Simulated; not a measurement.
# C8H8, r2SCAN: a self-consistent calculation at fixed positions

Program: an electronic-structure code (development build), plane waves with its own PAW datasets. The cell is strained, with displaced atoms. It was generated, and needn't be a real material.

## Input

Lengths are in Å, energies in eV and positions fractional. Keys for the starting density, mixing and convergence are left out.

```yaml
crystal:
  lattice:
    - [6.322664, -0.099141, -0.011329]
    - [-0.099141, 6.233311, -0.09958]
    - [-0.011329, -0.09958, 6.04971]
  atoms:
    - { symbol: C, position: [0.054648, 0.060187, 0.043505] }
    - { symbol: C, position: [0.447493, 0.946069, 0.555903] }
    - { symbol: C, position: [0.551217, 0.449794, 0.945324] }
    - { symbol: C, position: [0.946394, 0.556211, 0.44846] }
    - { symbol: C, position: [0.956466, 0.941709, 0.947649] }
    - { symbol: C, position: [0.5589, 0.060312, 0.44142] }
    - { symbol: C, position: [0.447651, 0.559794, 0.056247] }
    - { symbol: C, position: [0.056574, 0.438159, 0.540442] }
    - { symbol: H, position: [0.145018, 0.167488, 0.158796] }
    - { symbol: H, position: [0.358792, 0.850025, 0.651432] }
    - { symbol: H, position: [0.657514, 0.34255, 0.847607] }
    - { symbol: H, position: [0.852192, 0.646738, 0.351733] }
    - { symbol: H, position: [0.847055, 0.859756, 0.857017] }
    - { symbol: H, position: [0.661575, 0.146374, 0.354808] }
    - { symbol: H, position: [0.341558, 0.66189, 0.154828] }
    - { symbol: H, position: [0.150864, 0.350988, 0.648504] }
kpoints:
  mp_grid: { grid: [3, 3, 3], shift: [0.0, 0.0, 0.0] }
magnetization:
  spin_polarized: false
scf:
  occupations: { method: fermi_dirac }
  lower_state_search: "off"
hamiltonian:
  pseudopotentials: { kind: paw }
  xc: r2scan
basis:
  ecutwfc: 500
```

## Result

- Free energy: -2130.6121 eV per cell, -133.1633 eV per atom (its zero depends on the PAW datasets)
- Energy extrapolated to zero smearing: -2130.6121 eV per cell
- Valence electrons: 40
- k-points at the start of the run: 14
- Spin: not polarised

Electrons near each atom are the smooth valence density's integral over a sphere (radii in Å: C 1.06, H 0.66). The spheres may overlap, only waves up to 11 Å⁻¹ are summed, and the values aren't ionic charges.

| Atom | Electrons |
|---|---|
| C 1 | 4.79 |
| C 2 | 4.53 |
| C 3 | 4.58 |
| C 4 | 4.62 |
| C 5 | 4.90 |
| C 6 | 4.54 |
| C 7 | 4.59 |
| C 8 | 4.59 |
| H 9 | 0.82 |
| H 10 | 0.94 |
| H 11 | 0.78 |
| H 12 | 0.91 |
| H 13 | 0.95 |
| H 14 | 0.96 |
| H 15 | 0.81 |
| H 16 | 0.86 |

Long-wave Fourier components of the smooth valence density, as the integral over the cell of the density times exp(-iG·r), in electrons:

| h k l | d, Å | Re | Im |
|---|---|---|---|
| 1 0 0 | 6.320 | 0.16 | -0.11 |
| 0 1 0 | 6.229 | 0.03 | -0.14 |
| 0 0 1 | 6.047 | -0.03 | -0.17 |
| 1 -1 0 | 4.508 | 0.06 | 0.36 |
| 0 1 -1 | 4.411 | 0.29 | -0.04 |
| 1 0 -1 | 4.379 | 0.00 | -0.17 |
| 1 1 0 | 4.368 | 0.11 | -0.21 |
| 1 0 1 | 4.360 | 0.10 | -0.32 |
| 0 1 1 | 4.270 | 0.15 | 0.75 |
| 1 -1 1 | 3.650 | 20.2 | 0.23 |
| 1 1 -1 | 3.585 | 19.5 | -0.69 |
| 1 -1 -1 | 3.580 | 19.4 | -0.51 |
| 1 1 1 | 3.498 | 19.5 | -0.07 |
| 2 0 0 | 3.160 | 14.3 | -0.41 |

This state isn't known to be the ground state.
